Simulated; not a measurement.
# Tb2Ni2Mg3, PBE: a self-consistent calculation at fixed positions

Program: an electronic-structure code (development build), plane waves with its own PAW datasets. The cell is strained, with displaced atoms. It was generated, and needn't be a real material.

## Input

Lengths are in Å, energies in eV and positions fractional. Keys for the starting density, mixing and convergence are left out.

```yaml
crystal:
  lattice:
    - [4.089041, -0.002185, 0.010533]
    - [2.050343, -10.692778, -0.099383]
    - [-0.009684, -0.036112, -3.708542]
  atoms:
    - { symbol: Tb, position: [0.184941, 0.649306, 0.005737] }
    - { symbol: Tb, position: [0.827084, 0.350551, 0.999414] }
    - { symbol: Ni, position: [0.300849, 0.421389, 0.506074] }
    - { symbol: Ni, position: [0.722276, 0.57365, 0.50533] }
    - { symbol: Mg, position: [0.423434, 0.160481, 0.496596] }
    - { symbol: Mg, position: [0.575891, 0.843918, 0.495989] }
    - { symbol: Mg, position: [0.996442, 0.000236, 0.990208] }
kpoints:
  mp_grid: { grid: [5, 2, 5], shift: [0.0, 0.0, 0.0] }
magnetization:
  spin_polarized: false
scf:
  occupations: { method: fermi_dirac }
  lower_state_search: "off"
hamiltonian:
  pseudopotentials: { kind: paw }
  xc: pbe
basis:
  ecutwfc: 420
```

## Result

- Free energy: -37329.7738 eV per cell, -5332.8248 eV per atom (its zero depends on the PAW datasets)
- Energy extrapolated to zero smearing: -37328.8915 eV per cell
- Valence electrons: 104
- k-points at the start of the run: 26
- Spin: not polarised

Electrons near each atom are the smooth valence density's integral over a sphere (radii in Å: Tb 1.40, Ni 1.38, Mg 1.40). The spheres may overlap, only waves up to 11 Å⁻¹ are summed, and the values aren't ionic charges.

| Atom | Electrons |
|---|---|
| Tb 1 | 16.85 |
| Tb 2 | 16.86 |
| Ni 3 | 17.55 |
| Ni 4 | 17.53 |
| Mg 5 | 8.86 |
| Mg 6 | 8.83 |
| Mg 7 | 8.81 |

Long-wave Fourier components of the smooth valence density, as its integral over the cell times exp(-iG·r), in electrons:

| h k l | d, Å | Re | Im |
|---|---|---|---|
| 0 1 0 | 10.690 | -32.5 | -0.66 |
| 0 2 0 | 5.345 | 10.9 | 0.75 |
| 1 1 0 | 4.017 | 0.29 | 0.24 |
| 1 0 0 | 4.015 | -1.58 | 0.24 |
| 0 0 1 | 3.708 | -10.8 | 0.75 |
| 0 3 0 | 3.563 | 13.5 | 0.44 |
| 1 2 0 | 3.549 | 0.00 | 0.33 |
| 1 -1 0 | 3.545 | -0.07 | -0.58 |
| 0 1 1 | 3.525 | 10.4 | 0.09 |
| 0 1 -1 | 3.482 | 9.42 | 0.90 |
| 0 2 1 | 3.075 | -10.5 | 0.58 |
| 0 2 -1 | 3.019 | -9.38 | -1.91 |
| 1 3 0 | 2.957 | 9.32 | -0.26 |
| 1 -2 0 | 2.954 | 9.70 | 2.47 |

This state isn't known to be the ground state.
